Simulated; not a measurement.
# O3Sn2Rb2Ge, r2SCAN: a self-consistent calculation at fixed positions

Program: an electronic-structure code (development build), plane waves with its own PAW datasets. The cell is a crystal's, with a point defect. It was generated, and needn't be a real material.

## Input

Lengths are in Å, energies in eV and positions fractional. Keys for the starting density, mixing and convergence are left out.

```yaml
crystal:
  lattice:
    - [3.167696, 5.465669, -0.002664]
    - [-3.222034, 5.497041, 0.01691]
    - [0.001923, -3.64743, 5.29583]
  atoms:
    - { symbol: O, position: [0.005985, 0.995393, 0.506804] }
    - { symbol: O, position: [0.498222, 0.00398, 0.508845] }
    - { symbol: O, position: [0.010561, 0.499199, 0.503389] }
    - { symbol: Sn, position: [0.235485, 0.231487, 0.702149] }
    - { symbol: Sn, position: [0.763058, 0.766622, 0.287677] }
    - { symbol: Rb, position: [0.004143, 0.006651, 0.004163] }
    - { symbol: Rb, position: [0.50689, 0.502436, 0.513679] }
    - { symbol: Ge, position: [0.500916, 0.995031, 0.04714] }
kpoints:
  mp_grid: { grid: [4, 4, 4], shift: [0.5, 0.5, 0.5] }
magnetization:
  spin_polarized: false
scf:
  occupations: { method: fermi_dirac }
  lower_state_search: "off"
hamiltonian:
  pseudopotentials: { kind: paw }
  xc: r2scan
basis:
  ecutwfc: 500
```

## Result

- Free energy: -24639.0861 eV per cell, -3079.8858 eV per atom (its zero depends on the PAW datasets)
- Energy extrapolated to zero smearing: -24639.0220 eV per cell
- Valence electrons: 78
- k-points at the start of the run: 32
- Spin: not polarised

Electrons near each atom are the smooth valence density's integral over a sphere (radii in Å: O 0.95, Sn 1.40, Rb 1.40, Ge 1.40). The spheres may overlap, only waves up to 11 Å⁻¹ are summed, and the values aren't ionic charges.

| Atom | Electrons |
|---|---|
| O 1 | 5.63 |
| O 2 | 5.62 |
| O 3 | 5.60 |
| Sn 4 | 12.33 |
| Sn 5 | 12.49 |
| Rb 6 | 7.49 |
| Rb 7 | 7.49 |
| Ge 8 | 13.26 |

Long-wave Fourier components of the smooth valence density, as its integral over the cell times exp(-iG·r), in electrons:

| h k l | d, Å | Re | Im |
|---|---|---|---|
| 0 0 1 | 5.301 | -11.1 | -2.66 |
| 0 1 0 | 5.246 | 20.3 | 0.21 |
| 1 0 0 | 5.189 | -4.66 | -0.47 |
| 1 1 -1 | 5.178 | -4.35 | -4.51 |
| 0 1 -1 | 4.534 | -2.83 | 4.25 |
| 1 0 -1 | 4.530 | -25.2 | -1.96 |
| 1 1 0 | 4.518 | -25.5 | -0.90 |
| 0 1 1 | 3.241 | 30.1 | -2.47 |
| 1 0 1 | 3.215 | 10.8 | 3.36 |
| 1 1 -2 | 3.214 | 12.2 | -6.30 |
| 1 -1 0 | 3.195 | 11.2 | 0.19 |
| 1 2 -1 | 3.186 | 11.8 | -4.13 |
| 2 1 -1 | 3.159 | 30.5 | 1.74 |
| 1 0 -2 | 2.757 | 2.68 | -6.33 |

This state isn't known to be the ground state.
